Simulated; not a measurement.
# Zr2, PBE: a self-consistent calculation at fixed positions

Program: an electronic-structure code (development build), plane waves with its own PAW datasets. The system is an isolated atom, molecule or cluster in a periodic box.

## Input

Lengths are in Å, energies in eV and positions fractional. Keys for the starting density, mixing and convergence are left out.

```yaml
crystal:
  lattice:
    - [11.092016, 0.0, 0.0]
    - [0.0, 8.556261, 0.0]
    - [0.0, 0.0, 10.053254]
  atoms:
    - { symbol: Zr, position: [0.155532, 0.458072, 0.094829] }
    - { symbol: Zr, position: [0.454809, 0.427066, 0.334292] }
kpoints:
  mp_grid: { grid: [1, 1, 1], shift: [0.0, 0.0, 0.0] }
magnetization:
  spin_polarized: false
scf:
  occupations: { method: fermi_dirac }
  lower_state_search: "off"
hamiltonian:
  pseudopotentials: { kind: paw }
  xc: pbe
basis:
  ecutwfc: 420
```

## Result

- Free energy: -8355.0036 eV per cell, -4177.5018 eV per atom (its zero depends on the PAW datasets)
- Energy extrapolated to zero smearing: -8354.5893 eV per cell
- Valence electrons: 24
- k-points at the start of the run: 1
- Spin: not polarised

Electrons near each atom are the smooth valence density's integral over a sphere (radii in Å: Zr 1.40). The spheres may overlap, only waves up to 11 Å⁻¹ are summed, and the values aren't ionic charges.

| Atom | Electrons |
|---|---|
| Zr 1 | 9.67 |
| Zr 2 | 9.67 |

Long-wave Fourier components of the smooth valence density, as its integral over the cell times exp(-iG·r), in electrons:

| h k l | d, Å | Re | Im |
|---|---|---|---|
| 1 0 0 | 11.092 | -4.51 | -12.5 |
| 0 0 1 | 10.053 | 3.56 | -15.7 |
| 0 1 0 | 8.556 | -19.8 | -7.47 |
| 1 0 1 | 7.449 | 2.28 | -0.28 |
| 1 0 -1 | 7.449 | 17.0 | -10.9 |
| 1 1 0 | 6.775 | -0.19 | 13.4 |
| 1 -1 0 | 6.775 | 6.67 | 7.80 |
| 0 1 1 | 6.516 | -8.63 | 13.1 |
| 0 1 -1 | 6.516 | 1.80 | -13.0 |
| 1 1 1 | 5.618 | -0.25 | -0.06 |
| 1 1 -1 | 5.618 | -18.1 | 3.82 |
| 1 -1 1 | 5.618 | -3.39 | 1.78 |
| 1 -1 -1 | 5.618 | -10.6 | 14.3 |
| 2 0 0 | 5.546 | 4.20 | -3.49 |

This state isn't known to be the ground state.
